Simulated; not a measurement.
# SbCdNa, r2SCAN: a self-consistent calculation at fixed positions

Program: an electronic-structure code (development build), plane waves with its own PAW datasets. The cell is a known structure type with other elements put in, then strained and with its atoms displaced. It was generated, and needn't be a real material.

## Input

Lengths are in Å, energies in eV and positions fractional. Keys for the starting density, mixing and convergence are left out.

```yaml
crystal:
  lattice:
    - [0.046218, 3.15591, 3.163253]
    - [3.188742, 0.020408, 3.189063]
    - [3.204729, 3.197707, 0.004421]
  atoms:
    - { symbol: Sb, position: [0.089321, 0.012984, 0.918462] }
    - { symbol: Cd, position: [0.485981, 0.470891, 0.531695] }
    - { symbol: Na, position: [0.221667, 0.296719, 0.201694] }
kpoints:
  mp_grid: { grid: [5, 5, 5], shift: [0.0, 0.0, 0.0] }
magnetization:
  spin_polarized: false
scf:
  occupations: { method: fermi_dirac }
  lower_state_search: "off"
hamiltonian:
  pseudopotentials: { kind: paw }
  xc: r2scan
basis:
  ecutwfc: 500
```

## Result

- Free energy: -16254.7847 eV per cell, -5418.2616 eV per atom (its zero depends on the PAW datasets)
- Energy extrapolated to zero smearing: -16254.7649 eV per cell
- Valence electrons: 44
- k-points at the start of the run: 63
- Spin: not polarised

Electrons near each atom are the smooth valence density's integral over a sphere (radii in Å: Sb 1.40, Cd 1.40, Na 1.40). The spheres may overlap, only waves up to 11 Å⁻¹ are summed, and the values aren't ionic charges.

| Atom | Electrons |
|---|---|
| Sb 1 | 13.30 |
| Cd 2 | 18.81 |
| Na 3 | 8.83 |

Long-wave Fourier components of the smooth valence density, as the integral over the cell of the density times exp(-iG·r), in electrons:

| h k l | d, Å | Re | Im |
|---|---|---|---|
| 1 1 1 | 3.689 | -6.11 | 4.58 |
| 0 0 1 | 3.682 | -3.65 | 1.30 |
| 0 1 0 | 3.658 | -6.57 | -10.4 |
| 1 0 0 | 3.618 | -4.96 | -13.8 |
| 1 1 0 | 3.174 | 14.1 | -1.04 |
| 0 1 1 | 3.173 | 15.6 | 3.58 |
| 1 0 1 | 3.166 | 17.1 | -5.16 |
| 1 1 2 | 2.264 | 21.8 | 3.83 |
| 1 2 1 | 2.255 | 22.4 | 0.67 |
| 0 1 -1 | 2.249 | 20.0 | -2.97 |
| 2 1 1 | 2.234 | 20.8 | -0.49 |
| 1 0 -1 | 2.233 | 18.9 | -3.55 |
| 1 -1 0 | 2.220 | 21.3 | -1.43 |
| 1 2 2 | 1.927 | -2.53 | -3.96 |

This state isn't known to be the ground state.
